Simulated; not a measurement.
# Pd2Bi4, r2SCAN: a self-consistent calculation at fixed positions

Program: an electronic-structure code (development build), plane waves with its own PAW datasets. The cell is a known structure type with other elements put in, at an estimated volume. It was generated, and needn't be a real material.

## Input

Lengths are in Å, energies in eV and positions fractional. Keys for the starting density, mixing and convergence are left out.

```yaml
crystal:
  lattice:
    - [-3.487574, 3.487574, 2.968883]
    - [3.487574, -3.487574, 2.968883]
    - [3.487574, 3.487574, -2.968883]
  atoms:
    - { symbol: Pd, position: [0.25, 0.25, 0.0] }
    - { symbol: Pd, position: [0.75, 0.75, 0.0] }
    - { symbol: Bi, position: [0.6636, 0.1636, 0.8272] }
    - { symbol: Bi, position: [0.1636, 0.3364, 0.5] }
    - { symbol: Bi, position: [0.3364, 0.8364, 0.1728] }
    - { symbol: Bi, position: [0.8364, 0.6636, 0.5] }
kpoints:
  mp_grid: { grid: [4, 4, 4], shift: [0.0, 0.0, 0.0] }
magnetization:
  spin_polarized: false
scf:
  occupations: { method: fermi_dirac }
  lower_state_search: "off"
hamiltonian:
  pseudopotentials: { kind: paw }
  xc: r2scan
basis:
  ecutwfc: 500
```

## Result

- Free energy: -63616.5717 eV per cell, -10602.7620 eV per atom (its zero depends on the PAW datasets)
- Energy extrapolated to zero smearing: -63616.5321 eV per cell
- Valence electrons: 96
- k-points at the start of the run: 13
- Spin: not polarised

Electrons near each atom are the smooth valence density's integral over a sphere (radii in Å: Pd 1.40, Bi 1.40). The spheres may overlap, only waves up to 11 Å⁻¹ are summed, and the values aren't ionic charges.

| Atom | Electrons |
|---|---|
| Pd 1 | 17.28 |
| Pd 2 | 17.28 |
| Bi 3 | 12.80 |
| Bi 4 | 12.80 |
| Bi 5 | 12.80 |
| Bi 6 | 12.80 |

Long-wave Fourier components of the smooth valence density, as its integral over the cell times exp(-iG·r), in electrons:

| h k l | d, Å | Re | Im |
|---|---|---|---|
| 0 0 1 | 4.932 | 18.2 | 0.00 |
| 1 -1 0 | 4.932 | 18.2 | 0.00 |
| 1 -1 1 | 3.488 | 9.01 | 0.00 |
| 1 -1 -1 | 3.488 | 9.01 | 0.00 |
| 1 1 -1 | 2.969 | 7.98 | 0.00 |
| 0 1 1 | 2.761 | 21.7 | 0.00 |
| 0 1 -2 | 2.761 | -21.7 | 0.00 |
| 1 0 1 | 2.761 | -21.7 | 0.00 |
| 1 0 -2 | 2.761 | 21.7 | 0.00 |
| 1 -2 0 | 2.761 | -21.7 | 0.00 |
| 1 -2 1 | 2.761 | 21.7 | 0.00 |
| 2 -1 0 | 2.761 | 21.7 | 0.00 |
| 2 -1 -1 | 2.761 | -21.7 | 0.00 |
| 0 2 -1 | 2.544 | -27.0 | 0.00 |

This state isn't known to be the ground state.
